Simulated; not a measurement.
# Pb4Sb4, LDA: a self-consistent calculation at fixed positions

Program: an electronic-structure code (development build), plane waves with its own PAW datasets. The cell is a slab in vacuum. It was generated, and needn't be a real material.

## Input

Lengths are in Å, energies in eV and positions fractional. Keys for the starting density, mixing and convergence are left out.

```yaml
crystal:
  lattice:
    - [4.591069, 0.0, 0.0]
    - [-1.958339, -3.873498, 0.0]
    - [0.0, 0.0, 29.22602456]
  atoms:
    - { symbol: Pb, position: [0.105324, 0.923197, 0.29083668] }
    - { symbol: Pb, position: [0.394665, 0.589558, 0.41748943] }
    - { symbol: Pb, position: [0.710857, 0.14633, 0.54542505] }
    - { symbol: Pb, position: [0.979853, 0.843311, 0.67738853] }
    - { symbol: Sb, position: [0.48177, 0.626905, 0.31665582] }
    - { symbol: Sb, position: [0.835665, 0.262789, 0.43964141] }
    - { symbol: Sb, position: [0.092688, 0.922067, 0.57433285] }
    - { symbol: Sb, position: [0.339392, 0.495549, 0.70916332] }
kpoints:
  mp_grid: { grid: [5, 5, 1], shift: [0.5, 0.5, 0.0] }
magnetization:
  spin_polarized: false
scf:
  occupations: { method: fermi_dirac }
  lower_state_search: "off"
hamiltonian:
  pseudopotentials: { kind: paw }
  xc: lda
efield:
  axis: 3
  dipole_correction: true
basis:
  ecutwfc: 420
```

## Result

- Free energy: -71746.6959 eV per cell, -8968.3370 eV per atom (its zero depends on the PAW datasets)
- Energy extrapolated to zero smearing: -71746.6126 eV per cell
- Valence electrons: 116
- k-points at the start of the run: 13
- Spin: not polarised

Electrons near each atom are the smooth valence density's integral over a sphere (radii in Å: Pb 1.40, Sb 1.40). The spheres may overlap, only waves up to 11 Å⁻¹ are summed, and the values aren't ionic charges.

| Atom | Electrons |
|---|---|
| Pb 1 | 12.20 |
| Pb 2 | 12.30 |
| Pb 3 | 12.24 |
| Pb 4 | 12.16 |
| Sb 5 | 13.28 |
| Sb 6 | 13.36 |
| Sb 7 | 13.30 |
| Sb 8 | 13.16 |

Long-wave Fourier components of the smooth valence density, as its integral over the cell times exp(-iG·r), in electrons:

| h k l | d, Å | Re | Im |
|---|---|---|---|
| 0 0 1 | 29.226 | -72.0 | -1.94 |
| 0 0 2 | 14.613 | -5.00 | 2.28 |
| 0 0 3 | 9.742 | 28.0 | -1.11 |
| 0 0 4 | 7.306 | 4.80 | -0.36 |
| 0 0 5 | 5.845 | -21.9 | 1.69 |
| 0 0 6 | 4.871 | -12.4 | -3.51 |
| 0 0 7 | 4.175 | 55.5 | 6.16 |
| 1 0 0 | 4.097 | 5.32 | -8.50 |
| 1 0 1 | 4.058 | -3.12 | 7.26 |
| 1 0 -1 | 4.058 | -6.45 | -14.0 |
| 1 0 2 | 3.945 | 2.57 | 3.60 |
| 1 0 -2 | 3.945 | 4.59 | 38.6 |
| 0 1 0 | 3.873 | 1.60 | 11.3 |
| 0 1 1 | 3.840 | -1.92 | 3.77 |

This state isn't known to be the ground state.
